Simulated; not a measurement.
# WCu2S4, PBE +U: a self-consistent calculation at fixed positions

Program: an electronic-structure code (development build), plane waves with its own PAW datasets. The cell matches entry 7117863 of the Crystallography Open Database, at 1.049 times its volume per atom.

## Input

Lengths are in Å, energies in eV and positions fractional. Keys for the starting density, mixing and convergence are left out.

```yaml
crystal:
  lattice:
    - [0.0, 5.531915, 0.0]
    - [5.531915, 0.0, 0.0]
    - [2.765957, 2.765957, -5.115386]
  atoms:
    - { symbol: W, position: [0.0, 0.0, 0.0] }
    - { symbol: Cu, position: [0.0, 0.5, 0.0] }
    - { symbol: Cu, position: [0.5, 0.0, 0.0] }
    - { symbol: S, position: [0.357, 0.357, 0.7622] }
    - { symbol: S, position: [0.643, 0.1192, 0.2378] }
    - { symbol: S, position: [0.8808, 0.8808, 0.7622] }
    - { symbol: S, position: [0.1192, 0.643, 0.2378] }
kpoints:
  mp_grid: { grid: [4, 4, 4], shift: [0.0, 0.0, 0.0] }
magnetization:
  spin_polarized: true
scf:
  occupations: { method: fermi_dirac, width: 0.0313 }
hamiltonian:
  pseudopotentials: { kind: paw }
  xc: pbe
  hubbard:
    projectors: all-electron-ortho-atomic
    sites:
      - { species: Cu, l: d, u_eff: 5.39 }
      - { species: W, l: d, u_eff: 2.51 }
    double_counting: amf
basis:
  ecutwfc: 420
```

## Result

- Free energy: -27246.5888 eV per cell, -3892.3698 eV per atom (its zero depends on the PAW datasets)
- Energy extrapolated to zero smearing: -27246.5888 eV per cell
- Valence electrons: 76
- k-points at the start of the run: 13
- Spin: collinear, with every site's spin moment under 0.01 μB

Electrons near each atom are the smooth valence density's integral over a sphere (radii in Å: W 1.40, Cu 1.40, S 1.32). The spheres may overlap, only waves up to 11 Å⁻¹ are summed, and the values aren't ionic charges.

| Atom | Electrons |
|---|---|
| W 1 | 12.88 |
| Cu 2 | 18.86 |
| Cu 3 | 18.86 |
| S 4 | 5.50 |
| S 5 | 5.50 |
| S 6 | 5.50 |
| S 7 | 5.50 |

Long-wave Fourier components of the smooth valence density, as its integral over the cell times exp(-iG·r), in electrons:

| h k l | d, Å | Re | Im |
|---|---|---|---|
| 0 0 1 | 5.115 | 46.4 | 0.00 |
| 0 1 0 | 4.866 | 11.5 | 0.00 |
| 1 0 0 | 4.866 | 11.5 | 0.00 |
| 0 1 1 | 4.866 | 11.5 | 0.00 |
| 1 0 1 | 4.866 | 11.5 | 0.00 |
| 1 1 1 | 3.912 | -22.6 | 0.00 |
| 1 -1 0 | 3.912 | -22.6 | 0.00 |
| 1 1 0 | 3.107 | -22.0 | 11.0 |
| 1 -1 -1 | 3.107 | -22.0 | -11.0 |
| 1 1 2 | 3.107 | -22.0 | -11.0 |
| 1 -1 1 | 3.107 | -22.0 | 11.0 |
| 1 0 -1 | 2.903 | 6.48 | 0.00 |
| 0 1 2 | 2.903 | 6.48 | 0.00 |
| 0 1 -1 | 2.903 | 6.48 | 0.00 |

This state isn't known to be the ground state.
